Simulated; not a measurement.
# Te7Rb2Gd2, a composed functional: a self-consistent calculation at fixed positions

Program: an electronic-structure code (development build), plane waves with its own PAW datasets. The cell is a crystal's, with a point defect. It was generated, and needn't be a real material.

## Input

Lengths are in Å, energies in eV and positions fractional. Keys for the starting density, mixing and convergence are left out.

```yaml
crystal:
  lattice:
    - [6.606483, 0.080274, 0.171054]
    - [0.080274, 6.876126, -0.056665]
    - [0.224466, -0.074359, 9.088043]
  atoms:
    - { symbol: Te, position: [0.623981, 0.104236, 0.280798] }
    - { symbol: Te, position: [0.398061, 0.59598, 0.289684] }
    - { symbol: Te, position: [0.90818, 0.364009, 0.305983] }
    - { symbol: Te, position: [0.093391, 0.928447, 0.293702] }
    - { symbol: Te, position: [0.394921, 0.898875, 0.696963] }
    - { symbol: Te, position: [0.91408, 0.121576, 0.709065] }
    - { symbol: Te, position: [0.146082, 0.61539, 0.689183] }
    - { symbol: Rb, position: [0.234389, 0.268687, 0.003754] }
    - { symbol: Rb, position: [0.781834, 0.750947, 0.000961] }
    - { symbol: Gd, position: [0.270364, 0.265525, 0.492409] }
    - { symbol: Gd, position: [0.733202, 0.720491, 0.503174] }
kpoints:
  mp_grid: { grid: [3, 3, 2], shift: [0.0, 0.0, 0.0] }
magnetization:
  spin_polarized: false
scf:
  occupations: { method: methfessel_paxton, width: 0.0121 }
hamiltonian:
  pseudopotentials: { kind: paw }
  xc: { exchange: r2scan, correlation: pbe }
basis:
  ecutwfc: 500
```

## Result

- Free energy: -74200.9352 eV per cell, -6745.5396 eV per atom (its zero depends on the PAW datasets)
- Energy extrapolated to zero smearing: -74200.9352 eV per cell
- Valence electrons: 166
- k-points at the start of the run: 10
- Spin: not polarised

Electrons near each atom are the smooth valence density's integral over a sphere (radii in Å: Te 1.40, Rb 1.40, Gd 1.40). The spheres may overlap, only waves up to 11 Å⁻¹ are summed, and the values aren't ionic charges.

| Atom | Electrons |
|---|---|
| Te 1 | 14.18 |
| Te 2 | 14.14 |
| Te 3 | 14.22 |
| Te 4 | 14.07 |
| Te 5 | 14.22 |
| Te 6 | 14.08 |
| Te 7 | 14.23 |
| Rb 8 | 7.48 |
| Rb 9 | 7.47 |
| Gd 10 | 15.80 |
| Gd 11 | 15.74 |

Long-wave Fourier components of the smooth valence density, as its integral over the cell times exp(-iG·r), in electrons:

| h k l | d, Å | Re | Im |
|---|---|---|---|
| 0 0 1 | 9.078 | -47.3 | -15.8 |
| 0 1 0 | 6.874 | 9.01 | 2.68 |
| 1 0 0 | 6.599 | 10.5 | -11.3 |
| 0 1 -1 | 5.527 | 13.9 | -9.12 |
| 1 0 1 | 5.472 | 11.4 | 11.8 |
| 0 1 1 | 5.435 | -10.7 | 5.59 |
| 1 0 -1 | 5.213 | -10.2 | -2.92 |
| 1 1 0 | 4.820 | -8.02 | -3.08 |
| 1 -1 0 | 4.703 | 4.19 | 19.3 |
| 0 0 2 | 4.539 | -32.4 | 3.13 |
| 1 1 1 | 4.302 | 8.54 | -5.92 |
| 1 -1 1 | 4.261 | -11.4 | -10.7 |
| 1 1 -1 | 4.213 | 4.62 | 14.4 |
| 1 -1 -1 | 4.096 | 3.64 | 3.33 |

This state isn't known to be the ground state.
